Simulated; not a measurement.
# Hg8O8, PBE: a self-consistent calculation at fixed positions

Program: an electronic-structure code (development build), plane waves with its own PAW datasets. The cell is a slab in vacuum. It was generated, and needn't be a real material.

## Input

Lengths are in Å, energies in eV and positions fractional. Keys for the starting density, mixing and convergence are left out.

```yaml
crystal:
  lattice:
    - [6.648032, 0.0, 0.0]
    - [0.086079, -3.428554, 0.0]
    - [0.0, 0.0, 23.44366635]
  atoms:
    - { symbol: Hg, position: [0.105829, 0.281626, 0.31653365] }
    - { symbol: Hg, position: [0.110853, 0.220508, 0.55988492] }
    - { symbol: Hg, position: [0.38327, 0.713318, 0.43711117] }
    - { symbol: Hg, position: [0.399038, 0.801558, 0.68346635] }
    - { symbol: Hg, position: [0.594784, 0.346564, 0.31841824] }
    - { symbol: Hg, position: [0.623995, 0.251599, 0.55270453] }
    - { symbol: Hg, position: [0.911546, 0.700158, 0.4372088] }
    - { symbol: Hg, position: [0.891638, 0.818338, 0.67508972] }
    - { symbol: O, position: [0.374129, 0.566092, 0.32745858] }
    - { symbol: O, position: [0.382789, 0.628568, 0.54942745] }
    - { symbol: O, position: [0.117491, 0.099088, 0.4338686] }
    - { symbol: O, position: [0.179323, 0.051119, 0.66996651] }
    - { symbol: O, position: [0.817475, 0.947608, 0.32037187] }
    - { symbol: O, position: [0.904032, 0.94774, 0.55768475] }
    - { symbol: O, position: [0.650292, 0.424882, 0.43815061] }
    - { symbol: O, position: [0.675516, 0.360268, 0.6730572] }
kpoints:
  mp_grid: { grid: [3, 5, 1], shift: [0.5, 0.0, 0.0] }
magnetization:
  spin_polarized: false
scf:
  occupations: { method: fermi_dirac }
hamiltonian:
  pseudopotentials: { kind: paw }
  xc: pbe
basis:
  ecutwfc: 420
```

## Result

- Free energy: -115024.1387 eV per cell, -7189.0087 eV per atom (its zero depends on the PAW datasets)
- Energy extrapolated to zero smearing: -115024.1328 eV per cell
- Valence electrons: 208
- k-points at the start of the run: 8
- Spin: not polarised

Electrons near each atom are the smooth valence density's integral over a sphere (radii in Å: Hg 1.40, O 0.95). The spheres may overlap, only waves up to 11 Å⁻¹ are summed, and the values aren't ionic charges.

| Atom | Electrons |
|---|---|
| Hg 1 | 18.50 |
| Hg 2 | 19.25 |
| Hg 3 | 18.63 |
| Hg 4 | 19.13 |
| Hg 5 | 19.59 |
| Hg 6 | 18.62 |
| Hg 7 | 18.84 |
| Hg 8 | 18.58 |
| O 9 | 5.97 |
| O 10 | 5.52 |
| O 11 | 5.60 |
| O 12 | 5.85 |
| O 13 | 5.54 |
| O 14 | 5.89 |
| O 15 | 5.63 |
| O 16 | 5.49 |

Long-wave Fourier components of the smooth valence density, as its integral over the cell times exp(-iG·r), in electrons:

| h k l | d, Å | Re | Im |
|---|---|---|---|
| 0 0 1 | 23.444 | -140 | -2.78 |
| 0 0 2 | 11.722 | 10.5 | 2.13 |
| 0 0 3 | 7.815 | 51.7 | 0.10 |
| 1 0 0 | 6.646 | 1.20 | -0.42 |
| 1 0 1 | 6.394 | -3.44 | 1.44 |
| 1 0 -1 | 6.394 | -1.92 | -0.95 |
| 0 0 4 | 5.861 | -11.8 | -0.12 |
| 1 0 2 | 5.781 | 6.40 | -2.90 |
| 1 0 -2 | 5.781 | 2.23 | 2.64 |
| 1 0 3 | 5.063 | -4.68 | 2.79 |
| 1 0 -3 | 5.063 | 1.02 | -2.15 |
| 0 0 5 | 4.689 | -42.8 | -1.06 |
| 1 0 4 | 4.396 | -2.28 | 1.50 |
| 1 0 -4 | 4.396 | -5.82 | -1.32 |

This state isn't known to be the ground state.
